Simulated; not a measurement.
# NaSe, PBE: a self-consistent calculation at fixed positions

Program: an electronic-structure code (development build), plane waves with its own PAW datasets. The cell is a slab in vacuum. It was generated, and needn't be a real material.

## Input

Lengths are in Å, energies in eV and positions fractional. Keys for the starting density, mixing and convergence are left out.

```yaml
crystal:
  lattice:
    - [4.208119, 0.0, 0.0]
    - [1.529776, 3.944523, 0.0]
    - [0.0, 0.0, 11.269558]
  atoms:
    - { symbol: Na, position: [0.194838, 0.13875, 0.236936] }
    - { symbol: Se, position: [0.60857, 0.52319, 0.098923] }
kpoints:
  mp_grid: { grid: [5, 5, 1], shift: [0.0, 0.0, 0.0] }
magnetization:
  spin_polarized: false
scf:
  occupations: { method: fermi_dirac, width: 0.0314 }
  lower_state_search: "off"
hamiltonian:
  pseudopotentials: { kind: paw }
  xc: pbe
basis:
  ecutwfc: 420
```

## Result

- Free energy: -6955.4031 eV per cell, -3477.7015 eV per atom (its zero depends on the PAW datasets)
- Energy extrapolated to zero smearing: -6955.3969 eV per cell
- Valence electrons: 25
- k-points at the start of the run: 13
- Spin: not polarised

Electrons near each atom are the smooth valence density's integral over a sphere (radii in Å: Na 1.40, Se 1.40). The spheres may overlap, only waves up to 11 Å⁻¹ are summed, and the values aren't ionic charges.

| Atom | Electrons |
|---|---|
| Na 1 | 8.20 |
| Se 2 | 14.67 |

Long-wave Fourier components of the smooth valence density, as its integral over the cell times exp(-iG·r), in electrons:

| h k l | d, Å | Re | Im |
|---|---|---|---|
| 0 0 1 | 11.270 | 13.5 | -17.6 |
| 0 0 2 | 5.635 | -3.35 | -14.9 |
| 0 1 0 | 3.945 | -7.86 | -3.71 |
| 1 0 0 | 3.923 | -7.34 | 1.16 |
| 0 0 3 | 3.756 | -5.48 | -4.59 |
| 0 1 1 | 3.723 | -13.8 | 3.54 |
| 0 1 -1 | 3.723 | -5.04 | -1.58 |
| 1 0 1 | 3.705 | -9.63 | 8.85 |
| 1 0 -1 | 3.705 | -5.34 | 2.51 |
| 1 1 0 | 3.481 | 4.55 | -14.8 |
| 1 1 1 | 3.326 | -4.88 | -8.56 |
| 1 1 -1 | 3.326 | 17.0 | -6.26 |
| 0 1 2 | 3.231 | -7.17 | 15.5 |
| 0 1 -2 | 3.231 | -8.53 | -4.19 |

This state isn't known to be the ground state.
